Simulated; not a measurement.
# LuS2K, a composed functional: a self-consistent calculation at fixed positions

Program: an electronic-structure code (development build), plane waves with its own PAW datasets. The cell is a known structure type with other elements put in, at an estimated volume, with no exact symmetry. It was generated, and needn't be a real material.

## Input

Lengths are in Å, energies in eV and positions fractional. Keys for the starting density, mixing and convergence are left out.

```yaml
crystal:
  lattice:
    - [1.89400351, 3.36091252, 0.0067575]
    - [-2.00548046, 3.42527394, 0.01785931]
    - [0.01598273, -2.23495133, 7.70295936]
  atoms:
    - { symbol: Lu, position: [0.507343, 0.508791, 0.482764] }
    - { symbol: S, position: [0.278708, 0.188204, 0.710007] }
    - { symbol: S, position: [0.800034, 0.766143, 0.314617] }
    - { symbol: K, position: [0.024671, 0.939962, 0.989719] }
kpoints:
  mp_grid: { grid: [6, 5, 3], shift: [0.0, 0.0, 0.0] }
magnetization:
  spin_polarized: false
scf:
  occupations: { method: fermi_dirac, width: 0.1116 }
  lower_state_search: "off"
hamiltonian:
  pseudopotentials: { kind: paw }
  xc:
    exchange: { pbe: { weight: 1.0, kappa: 1.152, mu: 0.1279 } }
    correlation: pbesol
basis:
  ecutwfc: 420
```

## Result

- Free energy: -17919.3372 eV per cell, -4479.8343 eV per atom (its zero depends on the PAW datasets)
- Energy extrapolated to zero smearing: -17919.3372 eV per cell
- Valence electrons: 46
- k-points at the start of the run: 46
- Spin: not polarised

Electrons near each atom are the smooth valence density's integral over a sphere (radii in Å: Lu 1.40, S 1.32, K 1.40). The spheres may overlap, only waves up to 11 Å⁻¹ are summed, and the values aren't ionic charges.

| Atom | Electrons |
|---|---|
| Lu 1 | 22.87 |
| S 2 | 5.31 |
| S 3 | 5.47 |
| K 4 | 7.85 |

Long-wave Fourier components of the smooth valence density, as its integral over the cell times exp(-iG·r), in electrons:

| h k l | d, Å | Re | Im |
|---|---|---|---|
| 0 0 1 | 7.711 | -18.6 | -1.63 |
| 0 0 2 | 3.856 | 19.0 | 5.88 |
| 0 1 0 | 3.396 | -11.5 | 3.33 |
| 1 1 -1 | 3.352 | -12.2 | 4.65 |
| 1 0 0 | 3.298 | -12.2 | -0.12 |
| 0 1 -1 | 3.280 | 16.9 | -2.63 |
| 1 1 0 | 3.261 | 17.4 | -0.01 |
| 1 0 -1 | 3.203 | 17.1 | -2.92 |
| 0 1 1 | 2.960 | 25.9 | 3.31 |
| 1 1 -2 | 2.917 | 25.7 | -4.55 |
| 1 0 1 | 2.886 | 25.9 | -0.91 |
| 1 1 1 | 2.745 | -9.17 | 0.72 |
| 0 1 -2 | 2.744 | -9.44 | 6.08 |
| 1 0 -2 | 2.706 | -8.77 | 2.68 |

This state isn't known to be the ground state.
